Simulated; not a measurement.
# Pb6YbY2Re, r2SCAN: a self-consistent calculation at fixed positions

Program: an electronic-structure code (development build), plane waves with its own PAW datasets. The cell is a known structure type with other elements put in, at an estimated volume. It was generated, and needn't be a real material.

## Input

Lengths are in Å, energies in eV and positions fractional. Keys for the starting density, mixing and convergence are left out.

```yaml
crystal:
  lattice:
    - [0.0, 5.056897, 5.056897]
    - [5.056897, 0.0, 5.056897]
    - [5.056897, 5.056897, 0.0]
  atoms:
    - { symbol: Pb, position: [0.75, 0.25, 0.25] }
    - { symbol: Pb, position: [0.25, 0.75, 0.25] }
    - { symbol: Pb, position: [0.25, 0.75, 0.75] }
    - { symbol: Pb, position: [0.75, 0.25, 0.75] }
    - { symbol: Pb, position: [0.25, 0.25, 0.75] }
    - { symbol: Pb, position: [0.75, 0.75, 0.25] }
    - { symbol: Yb, position: [0.5, 0.5, 0.5] }
    - { symbol: "Y", position: [0.25, 0.25, 0.25] }
    - { symbol: "Y", position: [0.75, 0.75, 0.75] }
    - { symbol: Re, position: [0.0, 0.0, 0.0] }
kpoints:
  mp_grid: { grid: [3, 3, 3], shift: [0.0, 0.0, 0.0] }
magnetization:
  spin_polarized: false
scf:
  occupations: { method: gaussian, width: 0.0221 }
  lower_state_search: standard
hamiltonian:
  pseudopotentials: { kind: paw }
  xc: r2scan
basis:
  ecutwfc: 500
```

## Result

- Free energy: -103924.3441 eV per cell, -10392.4344 eV per atom (its zero depends on the PAW datasets)
- Energy extrapolated to zero smearing: -103924.3403 eV per cell
- Valence electrons: 145
- k-points at the start of the run: 4
- Spin: not polarised

Electrons near each atom are the smooth valence density's integral over a sphere (radii in Å: Pb 1.40, Yb 1.40, Y 1.40, Re 1.40). The spheres may overlap, only waves up to 11 Å⁻¹ are summed, and the values aren't ionic charges.

| Atom | Electrons |
|---|---|
| Pb 1 | 12.36 |
| Pb 2 | 12.36 |
| Pb 3 | 12.36 |
| Pb 4 | 12.36 |
| Pb 5 | 12.36 |
| Pb 6 | 12.36 |
| Yb 7 | 23.13 |
| Y 8 | 8.68 |
| Y 9 | 8.68 |
| Re 10 | 14.31 |

Long-wave Fourier components of the smooth valence density, as its integral over the cell times exp(-iG·r), in electrons:

| h k l | d, Å | Re | Im |
|---|---|---|---|
| 0 0 1 | 5.839 | -8.68 | 0.00 |
| 0 1 0 | 5.839 | -8.68 | 0.00 |
| 1 0 0 | 5.839 | -8.68 | 0.00 |
| 1 1 1 | 5.839 | -8.68 | 0.00 |
| 0 1 1 | 5.057 | 38.9 | 0.00 |
| 1 0 1 | 5.057 | 38.9 | 0.00 |
| 1 1 0 | 5.057 | 38.9 | 0.00 |
| 0 1 -1 | 3.576 | 22.6 | 0.00 |
| 1 0 -1 | 3.576 | 22.6 | 0.00 |
| 1 1 2 | 3.576 | 22.6 | 0.00 |
| 1 2 1 | 3.576 | 22.6 | 0.00 |
| 1 -1 0 | 3.576 | 22.6 | 0.00 |
| 2 1 1 | 3.576 | 22.6 | 0.00 |
| 0 1 2 | 3.049 | -8.05 | 0.00 |

This state isn't known to be the ground state.
